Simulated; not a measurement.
# Ag2Be4, r2SCAN: a self-consistent calculation at fixed positions

Program: an electronic-structure code (development build), plane waves with its own PAW datasets. The cell is strained, with displaced atoms. It was generated, and needn't be a real material.

## Input

Lengths are in Å, energies in eV and positions fractional. Keys for the starting density, mixing and convergence are left out.

```yaml
crystal:
  lattice:
    - [-0.012221, 3.060302, 3.066078]
    - [3.039995, -0.022248, 3.076106]
    - [3.015086, 3.04542, 0.002661]
  atoms:
    - { symbol: Ag, position: [0.994835, 0.99047, 0.018771] }
    - { symbol: Ag, position: [0.24323, 0.252831, 0.272564] }
    - { symbol: Be, position: [0.622955, 0.638889, 0.613623] }
    - { symbol: Be, position: [0.128451, 0.628922, 0.629099] }
    - { symbol: Be, position: [0.636167, 0.636859, 0.126705] }
    - { symbol: Be, position: [0.635085, 0.110748, 0.634702] }
kpoints:
  mp_grid: { grid: [5, 5, 5], shift: [0.0, 0.5, 0.5] }
magnetization:
  spin_polarized: false
scf:
  occupations: { method: fermi_dirac, width: 0.021 }
  lower_state_search: "off"
hamiltonian:
  pseudopotentials: { kind: paw }
  xc: r2scan
basis:
  ecutwfc: 500
```

## Result

- Free energy: -15580.4256 eV per cell, -2596.7376 eV per atom (its zero depends on the PAW datasets)
- Energy extrapolated to zero smearing: -15580.4246 eV per cell
- Valence electrons: 46
- k-points at the start of the run: 63
- Spin: not polarised

Electrons near each atom are the smooth valence density's integral over a sphere (radii in Å: Ag 1.40, Be 1.31). The spheres may overlap, only waves up to 11 Å⁻¹ are summed, and the values aren't ionic charges.

| Atom | Electrons |
|---|---|
| Ag 1 | 18.61 |
| Ag 2 | 18.60 |
| Be 3 | 2.50 |
| Be 4 | 2.48 |
| Be 5 | 2.48 |
| Be 6 | 2.47 |

Long-wave Fourier components of the smooth valence density, as its integral over the cell times exp(-iG·r), in electrons:

| h k l | d, Å | Re | Im |
|---|---|---|---|
| 0 1 0 | 3.550 | 12.7 | -11.7 |
| 1 0 0 | 3.535 | 13.4 | -12.2 |
| 1 1 1 | 3.516 | 14.2 | 12.4 |
| 0 0 1 | 3.512 | 10.6 | -14.2 |
| 1 1 0 | 3.070 | -0.20 | 0.87 |
| 1 0 1 | 3.064 | 0.08 | 0.18 |
| 0 1 1 | 3.034 | 0.13 | 1.28 |
| 0 1 -1 | 2.171 | 18.3 | 2.73 |
| 1 -1 0 | 2.169 | 18.5 | 0.35 |
| 2 1 1 | 2.166 | 18.5 | -0.67 |
| 1 2 1 | 2.162 | 18.4 | -0.99 |
| 1 0 -1 | 2.153 | 18.1 | 3.04 |
| 1 1 2 | 2.143 | 17.9 | -3.65 |
| 1 -1 1 | 1.854 | 6.69 | -8.44 |

This state isn't known to be the ground state.
